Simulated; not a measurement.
# Hg2O8C2Li2, LDA: a self-consistent calculation at fixed positions

Program: an electronic-structure code (development build), plane waves with its own PAW datasets. The cell is a crystal's, with a point defect. It was generated, and needn't be a real material.

## Input

Lengths are in Å, energies in eV and positions fractional. Keys for the starting density, mixing and convergence are left out.

```yaml
crystal:
  lattice:
    - [4.397453, 0.054121, 0.015549]
    - [0.054121, 4.468164, -0.05882]
    - [0.027248, -0.103072, 7.799895]
  atoms:
    - { symbol: Hg, position: [0.499279, 0.990793, 0.164128] }
    - { symbol: Hg, position: [0.971221, 0.46876, 0.84368] }
    - { symbol: O, position: [0.976089, 0.488444, 0.262349] }
    - { symbol: C, position: [0.491466, 0.980661, 0.737111] }
    - { symbol: O, position: [0.14523, 0.285303, 0.147939] }
    - { symbol: C, position: [0.29504, 0.808411, 0.852901] }
    - { symbol: O, position: [0.833628, 0.678556, 0.142633] }
    - { symbol: O, position: [0.67284, 0.179725, 0.869734] }
    - { symbol: O, position: [0.198021, 0.703063, 0.374097] }
    - { symbol: O, position: [0.700305, 0.794474, 0.624359] }
    - { symbol: O, position: [0.813143, 0.302505, 0.385255] }
    - { symbol: O, position: [0.316157, 0.195733, 0.646552] }
    - { symbol: Li, position: [0.482518, 0.51034, 0.505737] }
    - { symbol: Li, position: [0.003381, 0.013141, 0.504107] }
kpoints:
  mp_grid: { grid: [4, 4, 3], shift: [0.0, 0.5, 0.0] }
magnetization:
  spin_polarized: false
scf:
  occupations: { method: fermi_dirac, width: 0.0237 }
  lower_state_search: "off"
hamiltonian:
  pseudopotentials: { kind: paw }
  xc: lda
basis:
  ecutwfc: 420
```

## Result

- Free energy: -32354.5420 eV per cell, -2311.0387 eV per atom (its zero depends on the PAW datasets)
- Energy extrapolated to zero smearing: -32354.5409 eV per cell
- Valence electrons: 102
- k-points at the start of the run: 24
- Spin: not polarised

Electrons near each atom are the smooth valence density's integral over a sphere (radii in Å: Hg 1.40, O 0.95, C 1.06, Li 1.40). The spheres may overlap, only waves up to 11 Å⁻¹ are summed, and the values aren't ionic charges.

| Atom | Electrons |
|---|---|
| Hg 1 | 18.68 |
| Hg 2 | 18.90 |
| O 3 | 5.83 |
| C 4 | 4.68 |
| O 5 | 5.66 |
| C 6 | 3.63 |
| O 7 | 5.70 |
| O 8 | 5.72 |
| O 9 | 5.51 |
| O 10 | 5.68 |
| O 11 | 5.60 |
| O 12 | 5.75 |
| Li 13 | 4.15 |
| Li 14 | 4.15 |

Long-wave Fourier components of the smooth valence density, as its integral over the cell times exp(-iG·r), in electrons:

| h k l | d, Å | Re | Im |
|---|---|---|---|
| 0 0 1 | 7.798 | 10.7 | -3.45 |
| 0 1 0 | 4.466 | -1.78 | -4.25 |
| 1 0 0 | 4.396 | 4.13 | 5.10 |
| 0 1 -1 | 3.921 | -3.98 | 5.25 |
| 0 0 2 | 3.899 | -19.6 | -1.24 |
| 1 0 1 | 3.842 | -1.05 | 8.50 |
| 0 1 1 | 3.832 | 3.96 | -11.5 |
| 1 0 -1 | 3.817 | 3.77 | -3.19 |
| 1 1 0 | 3.172 | -33.1 | -6.35 |
| 1 -1 0 | 3.095 | -31.0 | 0.10 |
| 0 1 -2 | 2.976 | -4.39 | 24.0 |
| 1 1 -1 | 2.952 | -16.8 | -2.84 |
| 1 0 2 | 2.928 | -4.06 | 22.3 |
| 1 1 1 | 2.925 | -17.5 | -0.35 |

This state isn't known to be the ground state.
